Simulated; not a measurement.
# P2Y2, PBEsol: a self-consistent calculation at fixed positions

Program: an electronic-structure code (development build), plane waves with its own PAW datasets. The cell is a slab in vacuum. It was generated, and needn't be a real material.

## Input

Lengths are in Å, energies in eV and positions fractional. Keys for the starting density, mixing and convergence are left out.

```yaml
crystal:
  lattice:
    - [9.067111, 0.0, 0.0]
    - [-0.701748, -3.490072, 0.0]
    - [0.0, 0.0, 10.704311]
  atoms:
    - { symbol: P, position: [0.150648, 0.555736, 0.106617] }
    - { symbol: P, position: [0.801571, 0.86413, 0.176122] }
    - { symbol: "Y", position: [0.642281, 0.329294, 0.040936] }
    - { symbol: "Y", position: [0.317035, 0.143844, 0.225063] }
kpoints:
  mp_grid: { grid: [2, 5, 1], shift: [0.0, 0.0, 0.0] }
magnetization:
  spin_polarized: false
scf:
  occupations: { method: fermi_dirac }
  lower_state_search: "off"
hamiltonian:
  pseudopotentials: { kind: paw }
  xc: pbesol
basis:
  ecutwfc: 420
```

## Result

- Free energy: -9066.9140 eV per cell, -2266.7285 eV per atom (its zero depends on the PAW datasets)
- Energy extrapolated to zero smearing: -9066.8490 eV per cell
- Valence electrons: 32
- k-points at the start of the run: 6
- Spin: not polarised

Electrons near each atom are the smooth valence density's integral over a sphere (radii in Å: P 1.39, Y 1.40). The spheres may overlap, only waves up to 11 Å⁻¹ are summed, and the values aren't ionic charges.

| Atom | Electrons |
|---|---|
| P 1 | 4.19 |
| P 2 | 4.14 |
| Y 3 | 8.90 |
| Y 4 | 8.92 |

Long-wave Fourier components of the smooth valence density, as the integral over the cell of the density times exp(-iG·r), in electrons:

| h k l | d, Å | Re | Im |
|---|---|---|---|
| 0 0 1 | 10.704 | 17.3 | -19.9 |
| 1 0 0 | 8.889 | -5.87 | -0.68 |
| 1 0 1 | 6.839 | -8.36 | 6.91 |
| 1 0 -1 | 6.839 | 1.18 | 1.96 |
| 0 0 2 | 5.352 | -2.08 | -13.6 |
| 1 0 2 | 4.585 | -0.69 | 10.1 |
| 1 0 -2 | 4.585 | -1.97 | 8.44 |
| 2 0 0 | 4.445 | -10.3 | -2.89 |
| 2 0 1 | 4.105 | -1.09 | 0.73 |
| 2 0 -1 | 4.105 | -7.22 | -14.9 |
| 0 0 3 | 3.568 | -1.86 | -0.62 |
| 1 -1 0 | 3.491 | 0.69 | -8.44 |
| 0 1 0 | 3.490 | 0.14 | -7.20 |
| 2 0 2 | 3.419 | 1.06 | -6.24 |

This state isn't known to be the ground state.
